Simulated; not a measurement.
# O4Al2K2, PBE: a self-consistent calculation at fixed positions

Program: an electronic-structure code (development build), plane waves with its own PAW datasets. The cell is a known structure type with other elements put in, then strained and with its atoms displaced. It was generated, and needn't be a real material. It carries a charge of -1 e.

## Input

Lengths are in Å, energies in eV and positions fractional. Keys for the starting density, mixing and convergence are left out.

```yaml
crystal:
  lattice:
    - [0.059078, 3.798807, 3.807607]
    - [3.856574, 0.019775, 3.84691]
    - [3.854893, 3.836429, 0.021456]
  atoms:
    - { symbol: O, position: [0.103963, 0.14131, 0.125757], spin: 0.125 }
    - { symbol: O, position: [0.606638, 0.136929, 0.124567], spin: 0.125 }
    - { symbol: O, position: [0.127244, 0.088222, 0.630411], spin: 0.125 }
    - { symbol: O, position: [0.071146, 0.603593, 0.151121], spin: 0.125 }
    - { symbol: Al, position: [0.93963, 0.043053, 0.009847], spin: 0.125 }
    - { symbol: Al, position: [0.237074, 0.252251, 0.273415], spin: 0.125 }
    - { symbol: K, position: [0.507816, 0.476439, 0.513644], spin: 0.125 }
    - { symbol: K, position: [0.724022, 0.752483, 0.785852], spin: 0.125 }
kpoints:
  mp_grid: { grid: [4, 4, 4], shift: [0.0, 0.5, 0.5] }
magnetization:
  spin_polarized: true
scf:
  occupations: { method: fermi_dirac, width: 0.0652 }
hamiltonian:
  pseudopotentials: { kind: paw }
  xc: pbe
basis:
  ecutwfc: 420
total_charge: -1.0
```

## Result

- Free energy: -6416.7180 eV per cell, -802.0898 eV per atom (its zero depends on the PAW datasets)
- Energy extrapolated to zero smearing: -6416.7069 eV per cell
- Valence electrons: 49
- k-points at the start of the run: 32
- Spin: collinear, with every site's spin moment under 0.01 μB

Electrons near each atom are the smooth valence density's integral over a sphere (radii in Å: O 0.95, Al 1.40, K 1.40). The spheres may overlap, only waves up to 11 Å⁻¹ are summed, and the values aren't ionic charges.

| Atom | Electrons |
|---|---|
| O 1 | 5.89 |
| O 2 | 6.09 |
| O 3 | 5.95 |
| O 4 | 5.89 |
| Al 5 | 6.00 |
| Al 6 | 6.68 |
| K 7 | 7.94 |
| K 8 | 7.94 |

Long-wave Fourier components of the smooth valence density, as the integral over the cell of the density times exp(-iG·r), in electrons:

| h k l | d, Å | Re | Im |
|---|---|---|---|
| 1 1 1 | 4.446 | -0.13 | 4.12 |
| 0 1 0 | 4.415 | 2.06 | -3.96 |
| 0 0 1 | 4.413 | 3.15 | -2.58 |
| 1 0 0 | 4.355 | 2.50 | -0.24 |
| 0 1 1 | 3.825 | -1.67 | 1.59 |
| 1 1 0 | 3.816 | -1.29 | -0.69 |
| 1 0 1 | 3.807 | 1.08 | -0.02 |
| 1 2 1 | 2.724 | 9.70 | 0.23 |
| 1 1 2 | 2.719 | 9.46 | -1.69 |
| 0 1 -1 | 2.702 | 9.69 | -1.20 |
| 2 1 1 | 2.689 | 8.60 | 2.28 |
| 1 0 -1 | 2.680 | 8.49 | 4.14 |
| 1 -1 0 | 2.679 | 9.09 | -1.55 |
| 1 2 2 | 2.324 | -9.03 | 6.50 |

This state isn't known to be the ground state.
